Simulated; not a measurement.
# Ir3PrB2, PBE: a self-consistent calculation at fixed positions

Program: an electronic-structure code (development build), plane waves with its own PAW datasets. The cell matches entry 1510724 of the Crystallography Open Database, at 1.042 times its volume per atom.

## Input

Lengths are in Å, energies in eV and positions fractional. Keys for the starting density, mixing and convergence are left out.

```yaml
crystal:
  lattice:
    - [2.793261, 4.838066, 0.0]
    - [-2.793261, 4.838066, 0.0]
    - [0.0, 0.0, 3.145909]
  atoms:
    - { symbol: Ir, position: [0.5, 0.5, 0.5] }
    - { symbol: Ir, position: [0.5, 0.0, 0.5] }
    - { symbol: Ir, position: [0.0, 0.5, 0.5] }
    - { symbol: Pr, position: [0.0, 0.0, 0.0] }
    - { symbol: B, position: [0.3333, 0.3334, 0.0] }
    - { symbol: B, position: [0.6666, 0.6667, 0.0] }
kpoints:
  mp_grid: { grid: [4, 4, 6], shift: [0.0, 0.0, 0.5] }
magnetization:
  spin_polarized: false
scf:
  occupations: { method: fermi_dirac }
  lower_state_search: "off"
hamiltonian:
  pseudopotentials: { kind: paw }
  xc: pbe
basis:
  ecutwfc: 420
```

## Result

- Free energy: -43055.8173 eV per cell, -7175.9695 eV per atom (its zero depends on the PAW datasets)
- Energy extrapolated to zero smearing: -43055.6061 eV per cell
- Valence electrons: 70
- k-points at the start of the run: 21
- Spin: not polarised

Electrons near each atom are the smooth valence density's integral over a sphere (radii in Å: Ir 1.40, Pr 1.40, B 1.15). The spheres may overlap, only waves up to 11 Å⁻¹ are summed, and the values aren't ionic charges.

| Atom | Electrons |
|---|---|
| Ir 1 | 16.19 |
| Ir 2 | 16.19 |
| Ir 3 | 16.19 |
| Pr 4 | 10.49 |
| B 5 | 3.03 |
| B 6 | 3.03 |

Long-wave Fourier components of the smooth valence density, as the integral over the cell of the density times exp(-iG·r), in electrons:

| h k l | d, Å | Re | Im |
|---|---|---|---|
| 0 1 0 | 4.838 | -6.76 | 0.00 |
| 1 0 0 | 4.838 | -6.76 | 0.00 |
| 1 1 0 | 4.838 | -6.76 | 0.00 |
| 0 0 1 | 3.146 | -22.3 | 0.00 |
| 1 -1 0 | 2.793 | -2.05 | 0.00 |
| 1 2 0 | 2.793 | -2.05 | 0.00 |
| 2 1 0 | 2.793 | -2.05 | 0.00 |
| 0 1 1 | 2.637 | 12.0 | 0.00 |
| 0 1 -1 | 2.637 | 12.0 | 0.00 |
| 1 0 1 | 2.637 | 12.0 | 0.00 |
| 1 0 -1 | 2.637 | 12.0 | 0.00 |
| 1 1 1 | 2.637 | 12.0 | 0.00 |
| 1 1 -1 | 2.637 | 12.0 | 0.00 |
| 0 2 0 | 2.419 | 26.0 | 0.00 |

This state isn't known to be the ground state. Spin polarisation was switched off, and a magnetic state may lie much lower.
